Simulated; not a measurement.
# Al4As2In, r2SCAN: a self-consistent calculation at fixed positions

Program: an electronic-structure code (development build), plane waves with its own PAW datasets. The cell is a crystal's, with a point defect. It was generated, and needn't be a real material.

## Input

Lengths are in Å, energies in eV and positions fractional. Keys for the starting density, mixing and convergence are left out.

```yaml
crystal:
  lattice:
    - [4.105099, 0.003202, 0.009792]
    - [0.003202, 4.06586, -0.000758]
    - [0.016125, -0.001248, 6.751973]
  atoms:
    - { symbol: Al, position: [0.022996, 0.02831, 0.999539] }
    - { symbol: Al, position: [0.484885, 0.525367, 0.968771] }
    - { symbol: Al, position: [0.99454, 0.525373, 0.343236] }
    - { symbol: Al, position: [0.484101, 0.98148, 0.637728] }
    - { symbol: As, position: [0.016494, 0.519335, 0.753449] }
    - { symbol: As, position: [0.555707, 0.975905, 0.271733] }
    - { symbol: In, position: [0.973124, 0.025964, 0.539977] }
kpoints:
  mp_grid: { grid: [5, 5, 3], shift: [0.0, 0.0, 0.5] }
magnetization:
  spin_polarized: false
scf:
  occupations: { method: fermi_dirac }
  lower_state_search: "off"
hamiltonian:
  pseudopotentials: { kind: paw }
  xc: r2scan
basis:
  ecutwfc: 500
```

## Result

- Free energy: -17494.0484 eV per cell, -2499.1498 eV per atom (its zero depends on the PAW datasets)
- Energy extrapolated to zero smearing: -17494.0030 eV per cell
- Valence electrons: 55
- k-points at the start of the run: 38
- Spin: not polarised

Electrons near each atom are the smooth valence density's integral over a sphere (radii in Å: Al 1.40, As 1.40, In 1.40). The spheres may overlap, only waves up to 11 Å⁻¹ are summed, and the values aren't ionic charges.

| Atom | Electrons |
|---|---|
| Al 1 | 2.15 |
| Al 2 | 2.16 |
| Al 3 | 2.29 |
| Al 4 | 2.89 |
| As 5 | 14.53 |
| As 6 | 14.31 |
| In 7 | 12.60 |

Long-wave Fourier components of the smooth valence density, as its integral over the cell times exp(-iG·r), in electrons:

| h k l | d, Å | Re | Im |
|---|---|---|---|
| 0 0 1 | 6.752 | -10.9 | 3.24 |
| 1 0 0 | 4.105 | 9.97 | 4.02 |
| 0 1 0 | 4.066 | 9.31 | 1.99 |
| 1 0 1 | 3.515 | -1.81 | 19.7 |
| 1 0 -1 | 3.500 | -11.1 | -23.9 |
| 0 1 -1 | 3.484 | -10.6 | 19.4 |
| 0 1 1 | 3.482 | -9.33 | -17.4 |
| 0 0 2 | 3.376 | -12.8 | -0.37 |
| 1 1 0 | 2.891 | -12.0 | 4.00 |
| 1 -1 0 | 2.886 | -11.6 | 7.00 |
| 1 1 1 | 2.661 | -5.00 | 1.41 |
| 1 -1 1 | 2.658 | -0.57 | -2.24 |
| 1 1 -1 | 2.655 | -4.57 | -1.98 |
| 1 -1 -1 | 2.651 | -8.54 | -3.00 |

This state isn't known to be the ground state.
